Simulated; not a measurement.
# K2F6RhNa, r2SCAN: a self-consistent calculation at fixed positions

Program: an electronic-structure code (development build), plane waves with its own PAW datasets. The cell is strained, with displaced atoms. It was generated, and needn't be a real material.

## Input

Lengths are in Å, energies in eV and positions fractional. Keys for the starting density, mixing and convergence are left out.

```yaml
crystal:
  lattice:
    - [-0.017045, 4.345471, 4.248909]
    - [4.092404, 0.277492, 3.954373]
    - [4.30072, 4.25925, 0.069176]
  atoms:
    - { symbol: K, position: [0.198063, 0.251675, 0.233183] }
    - { symbol: K, position: [0.716048, 0.723899, 0.790864] }
    - { symbol: F, position: [0.686847, 0.249802, 0.270014] }
    - { symbol: F, position: [0.197254, 0.735285, 0.291635] }
    - { symbol: F, position: [0.241082, 0.7708, 0.746185] }
    - { symbol: F, position: [0.801692, 0.24243, 0.71215] }
    - { symbol: F, position: [0.28739, 0.269294, 0.728009] }
    - { symbol: F, position: [0.776835, 0.703658, 0.235472] }
    - { symbol: Rh, position: [0.989451, 0.003821, 0.013667] }
    - { symbol: Na, position: [0.523087, 0.508871, 0.51175] }
kpoints:
  mp_grid: { grid: [4, 4, 4], shift: [0.5, 0.5, 0.5] }
magnetization:
  spin_polarized: false
scf:
  occupations: { method: gaussian, width: 0.0222 }
  lower_state_search: "off"
hamiltonian:
  pseudopotentials: { kind: paw }
  xc: r2scan
basis:
  ecutwfc: 500
```

## Result

- Free energy: -15854.2466 eV per cell, -1585.4247 eV per atom (its zero depends on the PAW datasets)
- Energy extrapolated to zero smearing: -15854.2466 eV per cell
- Valence electrons: 86
- k-points at the start of the run: 32
- Spin: not polarised

Electrons near each atom are the smooth valence density's integral over a sphere (radii in Å: K 1.40, F 0.96, Rh 1.40, Na 1.40). The spheres may overlap, only waves up to 11 Å⁻¹ are summed, and the values aren't ionic charges.

| Atom | Electrons |
|---|---|
| K 1 | 7.85 |
| K 2 | 7.83 |
| F 3 | 6.69 |
| F 4 | 6.70 |
| F 5 | 6.70 |
| F 6 | 6.73 |
| F 7 | 6.69 |
| F 8 | 6.73 |
| Rh 9 | 15.95 |
| Na 10 | 9.29 |

Long-wave Fourier components of the smooth valence density, as its integral over the cell times exp(-iG·r), in electrons:

| h k l | d, Å | Re | Im |
|---|---|---|---|
| 1 0 0 | 4.938 | 8.45 | 1.80 |
| 1 1 1 | 4.905 | 4.88 | 1.23 |
| 0 0 1 | 4.793 | 3.85 | -0.69 |
| 0 1 0 | 4.483 | 2.46 | -0.35 |
| 0 1 1 | 4.197 | 19.3 | 2.22 |
| 1 0 1 | 4.148 | 20.2 | -3.08 |
| 1 1 0 | 4.050 | 19.7 | -0.99 |
| 2 1 1 | 3.038 | 14.5 | 7.67 |
| 1 1 2 | 3.026 | 15.0 | -1.82 |
| 1 0 -1 | 3.002 | 14.9 | 5.18 |
| 1 -1 0 | 2.880 | 15.7 | -3.24 |
| 1 2 1 | 2.834 | 15.5 | 0.53 |
| 0 1 -1 | 2.776 | 15.2 | 1.44 |
| 2 1 2 | 2.585 | 5.02 | 4.70 |

This state isn't known to be the ground state.
